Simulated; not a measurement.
# Nb2Cu4Se8K2, a composed functional: a self-consistent calculation at fixed positions

Program: an electronic-structure code (development build), plane waves with its own PAW datasets. The cell is a slab in vacuum. It was generated, and needn't be a real material.

## Input

Lengths are in Å, energies in eV and positions fractional. Keys for the starting density, mixing and convergence are left out.

```yaml
crystal:
  lattice:
    - [5.867948, 0.0, 0.0]
    - [2.654608, 12.445383, 0.0]
    - [0.0, 0.0, 22.12070511]
  atoms:
    - { symbol: Nb, position: [0.456536, 0.112185, 0.44729304], spin: 1.0 }
    - { symbol: Nb, position: [0.70286, 0.616378, 0.46390683], spin: 1.0 }
    - { symbol: Cu, position: [0.561789, 0.868549, 0.42917189], spin: 1.0 }
    - { symbol: Cu, position: [0.678556, 0.626107, 0.59261919], spin: 1.0 }
    - { symbol: Se, position: [0.754934, 0.988411, 0.3879279] }
    - { symbol: Se, position: [0.854014, 0.751116, 0.51238998] }
    - { symbol: K, position: [0.072811, 0.315915, 0.55622068] }
    - { symbol: K, position: [0.758731, 0.928862, 0.61574462] }
    - { symbol: Se, position: [0.655484, 0.202093, 0.50102577] }
    - { symbol: Se, position: [0.98794, 0.493059, 0.40752154] }
    - { symbol: Cu, position: [0.957384, 0.080009, 0.44520727], spin: 1.0 }
    - { symbol: Cu, position: [0.214078, 0.622425, 0.45547986], spin: 1.0 }
    - { symbol: Se, position: [0.238839, 0.970548, 0.51542276] }
    - { symbol: Se, position: [0.402922, 0.755888, 0.4031344] }
    - { symbol: Se, position: [0.145575, 0.203836, 0.38425538] }
    - { symbol: Se, position: [0.564606, 0.501185, 0.53167053] }
kpoints:
  mp_grid: { grid: [3, 2, 1], shift: [0.5, 0.0, 0.0] }
magnetization:
  spin_polarized: true
scf:
  occupations: { method: fermi_dirac }
hamiltonian:
  pseudopotentials: { kind: paw }
  xc: { exchange: { b88: 0.32, rpw86: 0.68 }, correlation: pbe }
efield:
  axis: 3
  dipole_correction: true
basis:
  ecutwfc: 420
```

## Result

- Free energy: -82828.4239 eV per cell, -5176.7765 eV per atom (its zero depends on the PAW datasets)
- Energy extrapolated to zero smearing: -82828.3384 eV per cell
- Valence electrons: 248
- k-points at the start of the run: 4
- Spin: collinear

Electrons near each atom are the smooth valence density's integral over a sphere (radii in Å: Nb 1.40, Cu 1.40, Se 1.40, K 1.40). The spheres may overlap, only waves up to 11 Å⁻¹ are summed, and the values aren't ionic charges. The spin moments are the program's own, from other spheres that don't overlap.

| Atom | Electrons | Spin moment, μB |
|---|---|---|
| Nb 1 | 11.61 | 0.00 |
| Nb 2 | 11.55 | 0.03 |
| Cu 3 | 19.10 | -0.01 |
| Cu 4 | 18.30 | 0.02 |
| Se 5 | 15.23 | 0.00 |
| Se 6 | 15.11 | 0.00 |
| K 7 | 7.78 | 0.00 |
| K 8 | 7.79 | 0.00 |
| Se 9 | 15.40 | 0.00 |
| Se 10 | 15.02 | 0.00 |
| Cu 11 | 18.76 | 0.00 |
| Cu 12 | 18.31 | 0.00 |
| Se 13 | 14.91 | -0.01 |
| Se 14 | 15.50 | -0.01 |
| Se 15 | 15.02 | 0.00 |
| Se 16 | 15.18 | 0.01 |

Long-wave Fourier components of the smooth valence density, as its integral over the cell times exp(-iG·r), in electrons:

| h k l | d, Å | Re | Im |
|---|---|---|---|
| 0 0 1 | 22.121 | -222 | -40.3 |
| 0 1 0 | 12.445 | 16.3 | 32.0 |
| 0 0 2 | 11.060 | 153 | 66.0 |
| 0 1 1 | 10.847 | -16.2 | -46.7 |
| 0 1 -1 | 10.847 | -9.13 | -10.9 |
| 0 1 2 | 8.267 | 7.01 | 50.0 |
| 0 1 -2 | 8.267 | 1.17 | -9.76 |
| 0 0 3 | 7.374 | -70.5 | -69.4 |
| 0 1 3 | 6.344 | 6.85 | -40.5 |
| 0 1 -3 | 6.344 | 0.99 | 24.6 |
| 0 2 0 | 6.223 | 14.8 | -49.5 |
| 0 2 1 | 5.990 | -19.9 | 45.9 |
| 0 2 -1 | 5.990 | -5.74 | 46.4 |
| 1 0 0 | 5.739 | -9.11 | 31.5 |

This state isn't known to be the ground state.
